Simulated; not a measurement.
# O8As4Rb4Pt, PBE: a self-consistent calculation at fixed positions

Program: an electronic-structure code (development build), plane waves with its own PAW datasets. The cell is a crystal's, with a point defect. It was generated, and needn't be a real material.

## Input

Lengths are in Å, energies in eV and positions fractional. Keys for the starting density, mixing and convergence are left out.

```yaml
crystal:
  lattice:
    - [7.55548, 0.080768, -0.051973]
    - [0.085805, 7.945257, -0.238059]
    - [-0.03854, -0.166168, 5.528343]
  atoms:
    - { symbol: O, position: [0.267399, 0.05097, 0.247526] }
    - { symbol: O, position: [0.736894, 0.956762, 0.748223] }
    - { symbol: O, position: [0.267968, 0.455401, 0.744944] }
    - { symbol: O, position: [0.734598, 0.544035, 0.252644] }
    - { symbol: As, position: [0.146666, 0.865649, 0.251086] }
    - { symbol: As, position: [0.855923, 0.135218, 0.748702] }
    - { symbol: As, position: [0.146851, 0.638002, 0.751087] }
    - { symbol: As, position: [0.848458, 0.366005, 0.24735] }
    - { symbol: Rb, position: [0.360751, 0.396232, 0.244263] }
    - { symbol: Rb, position: [0.636576, 0.602568, 0.745751] }
    - { symbol: Rb, position: [0.361521, 0.10265, 0.747211] }
    - { symbol: Rb, position: [0.633533, 0.899578, 0.247053] }
    - { symbol: O, position: [0.264109, 0.744305, 0.995407] }
    - { symbol: O, position: [0.730395, 0.253598, 0.502092] }
    - { symbol: O, position: [0.734163, 0.248601, 0.996213] }
    - { symbol: O, position: [0.266647, 0.74777, 0.503718] }
    - { symbol: Pt, position: [0.967411, 0.117963, 0.305412] }
kpoints:
  mp_grid: { grid: [3, 3, 3], shift: [0.0, 0.5, 0.0] }
magnetization:
  spin_polarized: false
scf:
  occupations: { method: fermi_dirac }
  lower_state_search: "off"
hamiltonian:
  pseudopotentials: { kind: paw }
  xc: pbe
basis:
  ecutwfc: 420
```

## Result

- Free energy: -49556.2930 eV per cell, -2915.0761 eV per atom (its zero depends on the PAW datasets)
- Energy extrapolated to zero smearing: -49556.2917 eV per cell
- Valence electrons: 162
- k-points at the start of the run: 14
- Spin: not polarised

Electrons near each atom are the smooth valence density's integral over a sphere (radii in Å: O 0.95, As 1.40, Rb 1.40, Pt 1.40). The spheres may overlap, only waves up to 11 Å⁻¹ are summed, and the values aren't ionic charges.

| Atom | Electrons |
|---|---|
| O 1 | 5.69 |
| O 2 | 5.73 |
| O 3 | 5.73 |
| O 4 | 5.79 |
| As 5 | 14.99 |
| As 6 | 15.18 |
| As 7 | 15.23 |
| As 8 | 15.74 |
| Rb 9 | 7.48 |
| Rb 10 | 7.47 |
| Rb 11 | 7.48 |
| Rb 12 | 7.49 |
| O 13 | 5.76 |
| O 14 | 5.68 |
| O 15 | 5.76 |
| O 16 | 5.67 |
| Pt 17 | 17.31 |

Long-wave Fourier components of the smooth valence density, as its integral over the cell times exp(-iG·r), in electrons:

| h k l | d, Å | Re | Im |
|---|---|---|---|
| 0 1 0 | 7.933 | 12.1 | -11.5 |
| 1 0 0 | 7.554 | 24.6 | 3.28 |
| 1 1 0 | 5.528 | 47.8 | -7.61 |
| 0 0 1 | 5.521 | -5.37 | -13.9 |
| 1 -1 0 | 5.414 | -24.6 | 12.0 |
| 0 1 -1 | 4.664 | 6.00 | 12.9 |
| 1 0 -1 | 4.485 | -7.67 | 11.6 |
| 1 0 1 | 4.430 | -1.42 | -13.5 |
| 0 1 1 | 4.410 | -13.0 | -6.55 |
| 1 1 -1 | 4.010 | 32.7 | 12.6 |
| 0 2 0 | 3.967 | -1.60 | -14.0 |
| 1 -1 1 | 3.928 | -23.4 | -10.8 |
| 1 1 1 | 3.810 | -40.1 | -7.04 |
| 1 -1 -1 | 3.806 | 17.4 | 4.00 |

This state isn't known to be the ground state.
